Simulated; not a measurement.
# PtAu, r2SCAN: a self-consistent calculation at fixed positions

Program: an electronic-structure code (development build), plane waves with its own PAW datasets. The system is an isolated atom, molecule or cluster in a periodic box.

## Input

Lengths are in Å, energies in eV and positions fractional. Keys for the starting density, mixing and convergence are left out.

```yaml
crystal:
  lattice:
    - [11.889894, 0.0, 0.0]
    - [0.0, 8.980504, 0.0]
    - [0.0, 0.0, 9.306413]
  atoms:
    - { symbol: Pt, position: [0.370545413, 0.460769452, 0.532233503], spin: 2.0 }
    - { symbol: Au, position: [0.629454587, 0.539230548, 0.467766497], spin: 1.0 }
kpoints:
  mp_grid: { grid: [1, 1, 1], shift: [0.0, 0.0, 0.0] }
magnetization:
  spin_polarized: true
scf:
  occupations: { method: gaussian, width: 0.1616 }
hamiltonian:
  pseudopotentials: { kind: paw }
  xc: r2scan
basis:
  ecutwfc: 500
```

## Result

- Free energy: -25692.4054 eV per cell, -12846.2027 eV per atom (its zero depends on the PAW datasets)
- Energy extrapolated to zero smearing: -25692.4054 eV per cell
- Valence electrons: 37
- k-points at the start of the run: 1
- Spin: collinear
- Total spin moment of the cell: about 1.0 μB

Electrons near each atom are the smooth valence density's integral over a sphere (radii in Å: Pt 1.40, Au 1.40). The spheres may overlap, only waves up to 11 Å⁻¹ are summed, and the values aren't ionic charges. The spin moments are the program's own, from other spheres that don't overlap.

| Atom | Electrons | Spin moment, μB |
|---|---|---|
| Pt 1 | 16.45 | 1.02 |
| Au 2 | 17.57 | -0.07 |

Long-wave Fourier components of the smooth valence density, as its integral over the cell times exp(-iG·r), in electrons:

| h k l | d, Å | Re | Im |
|---|---|---|---|
| 1 0 0 | 11.890 | -24.7 | 0.76 |
| 0 0 1 | 9.306 | -34.2 | -0.21 |
| 0 1 0 | 8.980 | -33.7 | 0.25 |
| 1 0 1 | 7.329 | 27.7 | -0.58 |
| 1 0 -1 | 7.329 | 17.9 | -0.90 |
| 1 1 0 | 7.166 | 16.6 | -0.93 |
| 1 -1 0 | 7.166 | 28.4 | -0.55 |
| 0 1 1 | 6.462 | 32.8 | -0.05 |
| 0 1 -1 | 6.462 | 29.8 | -0.41 |
| 2 0 0 | 5.945 | -1.56 | -1.05 |
| 1 1 1 | 5.678 | -20.9 | 0.85 |
| 1 1 -1 | 5.678 | -9.87 | 0.93 |
| 1 -1 1 | 5.678 | -29.9 | 0.32 |
| 1 -1 -1 | 5.678 | -22.9 | 0.78 |

This state isn't known to be the ground state.
